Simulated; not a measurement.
# K2LiAlF6, a composed functional: a self-consistent calculation at fixed positions

Program: an electronic-structure code (development build), plane waves with its own PAW datasets. The cell is strained, with displaced atoms. It was generated, and needn't be a real material.

## Input

Lengths are in Å, energies in eV and positions fractional. Keys for the starting density, mixing and convergence are left out.

```yaml
crystal:
  lattice:
    - [0.033775, 4.019278, 3.832238]
    - [3.916876, 0.057981, 3.808032]
    - [3.97802, 4.056216, -0.003163]
  atoms:
    - { symbol: K, position: [0.239932, 0.247717, 0.288712] }
    - { symbol: K, position: [0.704039, 0.823553, 0.728189] }
    - { symbol: Li, position: [0.495989, 0.495865, 0.502144] }
    - { symbol: Al, position: [0.027005, 0.01442, 0.953553] }
    - { symbol: F, position: [0.789314, 0.210012, 0.266143] }
    - { symbol: F, position: [0.243459, 0.778166, 0.234478] }
    - { symbol: F, position: [0.26075, 0.758262, 0.756518] }
    - { symbol: F, position: [0.748554, 0.239587, 0.771616] }
    - { symbol: F, position: [0.278622, 0.252173, 0.749052] }
    - { symbol: F, position: [0.808862, 0.7403, 0.209775] }
kpoints:
  mp_grid: { grid: [4, 4, 4], shift: [0.0, 0.0, 0.0] }
magnetization:
  spin_polarized: false
scf:
  occupations: { method: tetrahedron }
  lower_state_search: "off"
hamiltonian:
  pseudopotentials: { kind: paw }
  xc: { exchange: r2scan, correlation: pbe }
basis:
  ecutwfc: 500
```

## Result

- Free energy: -8705.3170 eV per cell, -870.5317 eV per atom (its zero depends on the PAW datasets)
- Valence electrons: 66
- k-points at the start of the run: 36
- Spin: not polarised

Electrons near each atom are the smooth valence density's integral over a sphere (radii in Å: K 1.40, Li 1.40, Al 1.40, F 0.96). The spheres may overlap, only waves up to 11 Å⁻¹ are summed, and the values aren't ionic charges.

| Atom | Electrons |
|---|---|
| K 1 | 7.89 |
| K 2 | 7.95 |
| Li 3 | 3.67 |
| Al 4 | 3.51 |
| F 5 | 6.78 |
| F 6 | 6.78 |
| F 7 | 6.82 |
| F 8 | 6.80 |
| F 9 | 6.82 |
| F 10 | 6.80 |

Long-wave Fourier components of the smooth valence density, as its integral over the cell times exp(-iG·r), in electrons:

| h k l | d, Å | Re | Im |
|---|---|---|---|
| 0 0 1 | 4.562 | -0.95 | 0.56 |
| 1 1 1 | 4.556 | -0.49 | -0.15 |
| 1 0 0 | 4.508 | -0.04 | -0.96 |
| 0 1 0 | 4.470 | 4.99 | -0.67 |
| 1 0 1 | 4.008 | 3.13 | -6.03 |
| 0 1 1 | 3.930 | 3.15 | 4.21 |
| 1 1 0 | 3.822 | 3.32 | 2.47 |
| 1 1 2 | 2.840 | 0.56 | 1.69 |
| 2 1 1 | 2.773 | 0.94 | 2.19 |
| 1 -1 0 | 2.773 | -0.28 | 2.06 |
| 0 1 -1 | 2.758 | -0.16 | 1.83 |
| 1 0 -1 | 2.749 | 1.48 | 7.52 |
| 1 2 1 | 2.730 | 0.22 | -2.52 |
| 2 1 2 | 2.420 | -7.55 | 0.47 |

This state isn't known to be the ground state.
